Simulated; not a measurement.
# Se8In4, PBE: a self-consistent calculation at fixed positions

Program: an electronic-structure code (development build), plane waves with its own PAW datasets. The cell is a known structure type with other elements put in, then strained and with its atoms displaced. It was generated, and needn't be a real material.

## Input

Lengths are in Å, energies in eV and positions fractional. Keys for the starting density, mixing and convergence are left out.

```yaml
crystal:
  lattice:
    - [6.139873, -0.00821, 0.00137]
    - [-0.00821, 6.148984, -0.000303]
    - [0.00137, -0.000303, 6.147362]
  atoms:
    - { symbol: Se, position: [0.352103, 0.378938, 0.375759] }
    - { symbol: Se, position: [0.098963, 0.644914, 0.882204] }
    - { symbol: Se, position: [0.901587, 0.129487, 0.615683] }
    - { symbol: Se, position: [0.613313, 0.885497, 0.114664] }
    - { symbol: Se, position: [0.611054, 0.634478, 0.603479] }
    - { symbol: Se, position: [0.874015, 0.374399, 0.11797] }
    - { symbol: Se, position: [0.13218, 0.873417, 0.369575] }
    - { symbol: Se, position: [0.389958, 0.139961, 0.886148] }
    - { symbol: In, position: [0.0054, 0.973159, 0.003254] }
    - { symbol: In, position: [0.489462, 0.001507, 0.501417] }
    - { symbol: In, position: [0.510408, 0.497737, 0.006933] }
    - { symbol: In, position: [0.964574, 0.512497, 0.49629] }
kpoints:
  mp_grid: { grid: [3, 3, 3], shift: [0.5, 0.0, 0.5] }
magnetization:
  spin_polarized: false
scf:
  occupations: { method: gaussian, width: 0.0109 }
  lower_state_search: "off"
hamiltonian:
  pseudopotentials: { kind: paw }
  xc: pbe
basis:
  ecutwfc: 420
```

## Result

- Free energy: -66139.7637 eV per cell, -5511.6470 eV per atom (its zero depends on the PAW datasets)
- Energy extrapolated to zero smearing: -66139.7630 eV per cell
- Valence electrons: 180
- k-points at the start of the run: 14
- Spin: not polarised

Electrons near each atom are the smooth valence density's integral over a sphere (radii in Å: Se 1.40, In 1.40). The spheres may overlap, only waves up to 11 Å⁻¹ are summed, and the values aren't ionic charges.

| Atom | Electrons |
|---|---|
| Se 1 | 15.16 |
| Se 2 | 15.36 |
| Se 3 | 15.16 |
| Se 4 | 15.21 |
| Se 5 | 15.30 |
| Se 6 | 15.23 |
| Se 7 | 15.29 |
| Se 8 | 15.23 |
| In 9 | 11.94 |
| In 10 | 11.77 |
| In 11 | 11.77 |
| In 12 | 11.85 |

Long-wave Fourier components of the smooth valence density, as its integral over the cell times exp(-iG·r), in electrons:

| h k l | d, Å | Re | Im |
|---|---|---|---|
| 0 1 0 | 6.149 | 0.86 | 2.66 |
| 0 0 1 | 6.147 | 0.62 | -3.30 |
| 1 0 0 | 6.140 | 1.43 | -0.41 |
| 1 -1 0 | 4.351 | -0.28 | -6.17 |
| 0 1 -1 | 4.348 | 1.53 | -1.19 |
| 0 1 1 | 4.347 | 1.40 | 0.88 |
| 1 0 1 | 4.345 | -2.58 | 2.74 |
| 1 0 -1 | 4.343 | 1.40 | 0.93 |
| 1 1 0 | 4.339 | -1.51 | -1.86 |
| 1 -1 1 | 3.552 | -1.93 | -3.97 |
| 1 -1 -1 | 3.551 | -5.07 | -6.91 |
| 1 1 1 | 3.545 | -1.08 | 6.79 |
| 1 1 -1 | 3.545 | 0.66 | 7.54 |
| 0 2 0 | 3.075 | 25.0 | 1.90 |

This state isn't known to be the ground state.
